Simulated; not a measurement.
# I2, PBE: a self-consistent calculation at fixed positions

Program: an electronic-structure code (development build), plane waves with its own PAW datasets. The system is an isolated atom, molecule or cluster in a periodic box.

## Input

Lengths are in Å, energies in eV and positions fractional. Keys for the starting density, mixing and convergence are left out.

```yaml
crystal:
  lattice:
    - [6.882894, 0.0, 0.0]
    - [0.0, 9.897986, 0.0]
    - [0.0, 0.0, 7.741114]
  atoms:
    - { symbol: I, position: [0.480655, 0.215069, 0.321304] }
    - { symbol: I, position: [0.253527, 0.510379, 0.480179] }
kpoints:
  mp_grid: { grid: [1, 1, 1], shift: [0.0, 0.0, 0.0] }
magnetization:
  spin_polarized: false
scf:
  occupations: { method: fermi_dirac }
  lower_state_search: "off"
hamiltonian:
  pseudopotentials: { kind: paw }
  xc: pbe
basis:
  ecutwfc: 420
```

## Result

- Free energy: -15024.1046 eV per cell, -7512.0523 eV per atom (its zero depends on the PAW datasets)
- Energy extrapolated to zero smearing: -15023.9887 eV per cell
- Valence electrons: 34
- k-points at the start of the run: 1
- Spin: not polarised

Electrons near each atom are the smooth valence density's integral over a sphere (radii in Å: I 1.40). The spheres may overlap, only waves up to 11 Å⁻¹ are summed, and the values aren't ionic charges.

| Atom | Electrons |
|---|---|
| I 1 | 14.87 |
| I 2 | 14.87 |

Long-wave Fourier components of the smooth valence density, as its integral over the cell times exp(-iG·r), in electrons:

| h k l | d, Å | Re | Im |
|---|---|---|---|
| 0 1 0 | 9.898 | -12.6 | -14.7 |
| 0 0 1 | 7.741 | -22.0 | -15.9 |
| 1 0 0 | 6.883 | -15.3 | -16.9 |
| 0 1 1 | 6.098 | 0.36 | 4.28 |
| 0 1 -1 | 6.098 | 25.8 | 6.29 |
| 1 1 0 | 5.651 | -3.53 | 27.6 |
| 1 -1 0 | 5.651 | -1.94 | 0.05 |
| 1 0 1 | 5.144 | 3.02 | 26.8 |
| 1 0 -1 | 5.144 | 9.57 | 2.05 |
| 0 2 0 | 4.949 | 1.17 | -7.54 |
| 1 1 1 | 4.564 | 13.6 | -14.5 |
| 1 1 -1 | 4.564 | -12.0 | -22.1 |
| 1 -1 1 | 4.564 | -9.10 | -6.18 |
| 1 -1 -1 | 4.564 | 11.4 | -8.65 |

This state isn't known to be the ground state.
